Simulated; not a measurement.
# P4N2, r2SCAN: a self-consistent calculation at fixed positions

Program: an electronic-structure code (development build), plane waves with its own PAW datasets. The cell is a known structure type with other elements put in, then strained and with its atoms displaced. It was generated, and needn't be a real material.

## Input

Lengths are in Å, energies in eV and positions fractional. Keys for the starting density, mixing and convergence are left out.

```yaml
crystal:
  lattice:
    - [-0.054765, 4.347789, 0.042302]
    - [4.264743, -0.054765, -0.040456]
    - [2.143519, 2.106225, -4.242752]
  atoms:
    - { symbol: P, position: [0.230156, 0.268545, 0.459329] }
    - { symbol: P, position: [0.013209, 0.530669, 0.957931] }
    - { symbol: P, position: [0.457216, 0.97061, 0.026216] }
    - { symbol: P, position: [0.730631, 0.781614, 0.516224] }
    - { symbol: "N", position: [0.007652, 0.065591, 0.990566] }
    - { symbol: "N", position: [0.748782, 0.246146, 0.497931] }
kpoints:
  mp_grid: { grid: [5, 5, 4], shift: [0.0, 0.5, 0.5] }
magnetization:
  spin_polarized: false
scf:
  occupations: { method: methfessel_paxton, width: 0.0506 }
  lower_state_search: "off"
hamiltonian:
  pseudopotentials: { kind: paw }
  xc: r2scan
basis:
  ecutwfc: 500
```

## Result

- Free energy: -3799.1048 eV per cell, -633.1841 eV per atom (its zero depends on the PAW datasets)
- Energy extrapolated to zero smearing: -3799.1047 eV per cell
- Valence electrons: 30
- k-points at the start of the run: 50
- Spin: not polarised

Electrons near each atom are the smooth valence density's integral over a sphere (radii in Å: P 1.39, N 1.02). The spheres may overlap, only waves up to 11 Å⁻¹ are summed, and the values aren't ionic charges.

| Atom | Electrons |
|---|---|
| P 1 | 4.31 |
| P 2 | 4.43 |
| P 3 | 4.27 |
| P 4 | 4.42 |
| N 5 | 4.80 |
| N 6 | 4.80 |

Long-wave Fourier components of the smooth valence density, as its integral over the cell times exp(-iG·r), in electrons:

| h k l | d, Å | Re | Im |
|---|---|---|---|
| 0 0 1 | 4.242 | -0.04 | 0.04 |
| 1 0 0 | 3.898 | 3.90 | 2.78 |
| 1 0 1 | 3.839 | 3.00 | -3.76 |
| 0 1 1 | 3.837 | 2.35 | 2.46 |
| 0 1 0 | 3.782 | 3.75 | -4.38 |
| 1 -1 0 | 3.083 | -0.34 | 1.83 |
| 1 1 1 | 3.006 | -0.27 | -1.69 |
| 1 -1 -1 | 2.526 | 1.60 | 0.29 |
| 1 -1 1 | 2.463 | 1.79 | 0.27 |
| 1 1 0 | 2.453 | 1.72 | -1.19 |
| 1 1 2 | 2.452 | 1.88 | -1.25 |
| 1 0 -1 | 2.391 | 2.99 | -3.58 |
| 0 1 2 | 2.377 | 3.30 | -3.76 |
| 1 0 2 | 2.350 | 2.99 | 3.35 |

This state isn't known to be the ground state.
